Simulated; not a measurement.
# Sb2I6, revPBE0: a self-consistent calculation at fixed positions

Program: an electronic-structure code (development build), plane waves with its own PAW datasets. The cell is strained, with displaced atoms. It was generated, and needn't be a real material.

## Input

Lengths are in Å, energies in eV and positions fractional. Keys for the starting density, mixing and convergence are left out.

```yaml
crystal:
  lattice:
    - [3.752684, 6.562473, 0.022326]
    - [-3.624672, 6.488565, 0.064752]
    - [-0.082184, -4.303522, 6.95706]
  atoms:
    - { symbol: Sb, position: [0.196567, 0.148945, 0.571082] }
    - { symbol: Sb, position: [0.821439, 0.814607, 0.43486] }
    - { symbol: I, position: [0.432386, 0.061439, 0.267561] }
    - { symbol: I, position: [0.730195, 0.449597, 0.241581] }
    - { symbol: I, position: [0.074474, 0.713297, 0.228185] }
    - { symbol: I, position: [0.574802, 0.89569, 0.750588] }
    - { symbol: I, position: [0.243464, 0.57166, 0.758855] }
    - { symbol: I, position: [0.94895, 0.265276, 0.773326] }
kpoints:
  mp_grid: { grid: [2, 2, 2], shift: [0, 0, 0] }
magnetization:
  spin_polarized: false
scf:
  occupations: { method: cold, width: 0.0164 }
hamiltonian:
  pseudopotentials: { kind: paw }
  xc: revpbe0
basis:
  ecutwfc: 420
```

## Result

The hybrid ran on the mesh above. Its free energy and density were then corrected to a 3×3×3 mesh, by adding the change that a revPBE run showed between the two meshes.

- Free energy: -58116.3577 eV per cell, -7264.5447 eV per atom (its zero depends on the PAW datasets)
- Valence electrons: 132
- k-points at the start of the run: 8
- Spin: not polarised

Electrons near each atom are the smooth valence density's integral over a sphere (radii in Å: Sb 1.40, I 1.40). The spheres may overlap, only waves up to 11 Å⁻¹ are summed, and the values aren't ionic charges.

| Atom | Electrons |
|---|---|
| Sb 1 | 12.96 |
| Sb 2 | 12.99 |
| I 3 | 15.17 |
| I 4 | 15.12 |
| I 5 | 15.10 |
| I 6 | 15.14 |
| I 7 | 15.08 |
| I 8 | 15.14 |

Long-wave Fourier components of the smooth valence density, as its integral over the cell times exp(-iG·r), in electrons:

| h k l | d, Å | Re | Im |
|---|---|---|---|
| 0 0 1 | 6.985 | -19.7 | 0.52 |
| 1 1 -1 | 6.205 | 5.32 | 0.83 |
| 1 0 0 | 6.182 | 9.02 | -2.09 |
| 0 1 0 | 6.120 | 5.74 | 6.40 |
| 1 1 0 | 5.572 | -25.0 | -3.89 |
| 1 0 -1 | 5.518 | -18.2 | -2.27 |
| 0 1 -1 | 5.401 | -26.1 | -2.79 |
| 0 1 1 | 4.079 | -2.22 | 0.96 |
| 1 0 1 | 4.066 | 9.83 | 3.22 |
| 1 1 -2 | 4.058 | 8.43 | 5.80 |
| 2 1 -1 | 3.780 | -16.2 | -0.64 |
| 1 2 -1 | 3.714 | -14.6 | 0.64 |
| 1 -1 0 | 3.688 | -13.5 | -0.71 |
| 1 1 1 | 3.548 | 22.7 | 0.30 |

This state isn't known to be the ground state.
